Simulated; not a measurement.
# Ir2Nb2, PBE +U with spin-orbit coupling: a self-consistent calculation at fixed positions

Program: an electronic-structure code (development build), plane waves with its own PAW datasets. The cell matches entry 2310905 of the Crystallography Open Database, at 1.004 times its volume per atom.

## Input

Lengths are in Å, energies in eV and positions fractional. Keys for the starting density, mixing and convergence are left out.

```yaml
crystal:
  lattice:
    - [4.03204414, 0.0, 0.0]
    - [0.0, 4.03204414, 0.0]
    - [0.0, 0.0, 3.86783872]
  atoms:
    - { symbol: Ir, position: [0.0, 0.0, 0.0], spin: 1, spin_axis: [0.0, 0.0, 1.0] }
    - { symbol: Nb, position: [0.0, 0.5, 0.5], spin: 1, spin_axis: [0.0, 0.0, 1.0] }
    - { symbol: Nb, position: [0.5, 0.0, 0.5], spin: 1, spin_axis: [0.0, 0.0, 1.0] }
    - { symbol: Ir, position: [0.5, 0.5, 0.0], spin: 1, spin_axis: [0.0, 0.0, 1.0] }
kpoints:
  mp_grid: { grid: [5, 5, 5], shift: [0.0, 0.0, 0.5] }
magnetization:
  noncollinear: true
  spin_orbit: true
scf:
  occupations: { method: fermi_dirac }
hamiltonian:
  pseudopotentials: { kind: paw_fr }
  xc: pbe
  hubbard:
    projectors: all-electron-ortho-atomic
    sites:
      - { species: Ir, l: d, u_eff: 2.44 }
      - { species: Nb, l: d, u_eff: 0.93 }
basis:
  ecutwfc: 420
```

## Result

- Free energy: -33036.9058 eV per cell, -8259.2265 eV per atom (its zero depends on the PAW datasets)
- Energy extrapolated to zero smearing: -33036.8542 eV per cell
- Valence electrons: 60
- k-points at the start of the run: 18
- Spin: spinor wavefunctions, with every site's spin moment under 0.01 μB

Electrons near each atom are the smooth valence density's integral over a sphere (radii in Å: Ir 1.40, Nb 1.40). The spheres may overlap, only waves up to 11 Å⁻¹ are summed, and the values aren't ionic charges.

| Atom | Electrons |
|---|---|
| Ir 1 | 16.23 |
| Nb 2 | 11.53 |
| Nb 3 | 11.53 |
| Ir 4 | 16.23 |

Eigenvalues of the Hubbard occupation matrices (spin and orbital together):

- Ir 1 5d: 0.70 0.70 0.74 0.74 0.81 0.81 0.86 0.86 0.89 0.89
- Nb 2 4d: 0.37 0.37 0.39 0.39 0.43 0.43 0.45 0.45 0.49 0.49
- Nb 3 4d: 0.37 0.37 0.39 0.39 0.43 0.43 0.45 0.45 0.49 0.49
- Ir 4 5d: 0.70 0.70 0.74 0.74 0.81 0.81 0.86 0.86 0.89 0.89

Long-wave Fourier components of the smooth valence density, as its integral over the cell times exp(-iG·r), in electrons:

| h k l | d, Å | Re | Im |
|---|---|---|---|
| 0 0 1 | 3.868 | 7.26 | 0.00 |
| 1 1 0 | 2.851 | 6.22 | 0.00 |
| 1 -1 0 | 2.851 | 6.22 | 0.00 |
| 1 1 1 | 2.295 | 23.6 | 0.00 |
| 1 1 -1 | 2.295 | 23.6 | 0.00 |
| 1 -1 1 | 2.295 | 23.6 | 0.00 |
| 1 -1 -1 | 2.295 | 23.6 | 0.00 |
| 0 2 0 | 2.016 | 18.9 | 0.00 |
| 2 0 0 | 2.016 | 18.9 | 0.00 |
| 0 0 2 | 1.934 | 17.5 | 0.00 |
| 0 2 1 | 1.788 | 3.21 | 0.00 |
| 0 2 -1 | 1.788 | 3.21 | 0.00 |
| 2 0 1 | 1.788 | 3.21 | 0.00 |
| 2 0 -1 | 1.788 | 3.21 | 0.00 |

This state isn't known to be the ground state.
